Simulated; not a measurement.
# Dy2Fe2S6, r2SCAN: a self-consistent calculation at fixed positions

Program: an electronic-structure code (development build), plane waves with its own PAW datasets. The cell is a known structure type with other elements put in, at an estimated volume. It was generated, and needn't be a real material.

## Input

Lengths are in Å, energies in eV and positions fractional. Keys for the starting density, mixing and convergence are left out.

```yaml
crystal:
  lattice:
    - [3.88390283, 0.0, 0.0]
    - [1.94195192, -5.9342212, 0.0]
    - [0.0, 0.0, -8.89223631]
  atoms:
    - { symbol: Dy, position: [0.7554, 0.4892, 0.75], spin: 5.0 }
    - { symbol: Dy, position: [0.2446, 0.5108, 0.25], spin: -5.0 }
    - { symbol: Fe, position: [0.0, 0.0, 0.0], spin: 4.0 }
    - { symbol: Fe, position: [0.0, 0.0, 0.5], spin: -4.0 }
    - { symbol: S, position: [0.35825, 0.2835, 0.94272] }
    - { symbol: S, position: [0.64175, 0.7165, 0.44272] }
    - { symbol: S, position: [0.64175, 0.7165, 0.05728] }
    - { symbol: S, position: [0.35825, 0.2835, 0.55728] }
    - { symbol: S, position: [0.08297, 0.83406, 0.75] }
    - { symbol: S, position: [0.91703, 0.16594, 0.25] }
kpoints:
  mp_grid: { grid: [5, 3, 2], shift: [0.5, 0.5, 0.5] }
magnetization:
  spin_polarized: true
scf:
  occupations: { method: fermi_dirac, width: 0.0233 }
hamiltonian:
  pseudopotentials: { kind: paw }
  xc: r2scan
basis:
  ecutwfc: 500
```

## Result

- Free energy: -35656.0733 eV per cell, -3565.6073 eV per atom (its zero depends on the PAW datasets)
- Energy extrapolated to zero smearing: -35656.0733 eV per cell
- Valence electrons: 108
- k-points at the start of the run: 15
- Spin: collinear
- Total spin moment of the cell: about 0.0 μB

Electrons near each atom are the smooth valence density's integral over a sphere (radii in Å: Dy 1.40, Fe 1.40, S 1.32). The spheres may overlap, only waves up to 11 Å⁻¹ are summed, and the values aren't ionic charges. The spin moments are the program's own, from other spheres that don't overlap.

| Atom | Electrons | Spin moment, μB |
|---|---|---|
| Dy 1 | 17.61 | 4.92 |
| Dy 2 | 17.61 | -4.92 |
| Fe 3 | 14.98 | 3.79 |
| Fe 4 | 14.98 | -3.79 |
| S 5 | 5.33 | 0.20 |
| S 6 | 5.33 | -0.20 |
| S 7 | 5.33 | 0.18 |
| S 8 | 5.33 | -0.18 |
| S 9 | 5.39 | 0.00 |
| S 10 | 5.39 | 0.00 |

Long-wave Fourier components of the smooth valence density, as its integral over the cell times exp(-iG·r), in electrons:

| h k l | d, Å | Re | Im |
|---|---|---|---|
| 0 1 0 | 5.934 | -4.75 | 0.00 |
| 0 1 1 | 4.936 | 0.56 | 0.00 |
| 0 1 -1 | 4.936 | -0.56 | 0.00 |
| 0 0 2 | 4.446 | -0.37 | 0.00 |
| 1 0 0 | 3.691 | 22.8 | 0.00 |
| 1 1 0 | 3.691 | 22.8 | 0.00 |
| 0 1 2 | 3.558 | 46.4 | 0.00 |
| 0 1 -2 | 3.558 | 46.4 | 0.00 |
| 1 0 1 | 3.409 | -20.3 | 0.00 |
| 1 0 -1 | 3.409 | 20.3 | 0.00 |
| 1 1 1 | 3.409 | 20.3 | 0.00 |
| 1 1 -1 | 3.409 | -20.3 | 0.00 |
| 0 2 0 | 2.967 | 34.8 | 0.00 |
| 1 0 2 | 2.840 | 12.3 | 0.00 |

This state isn't known to be the ground state. An open f shell has many self-consistent states, and a run often ends in a higher one.
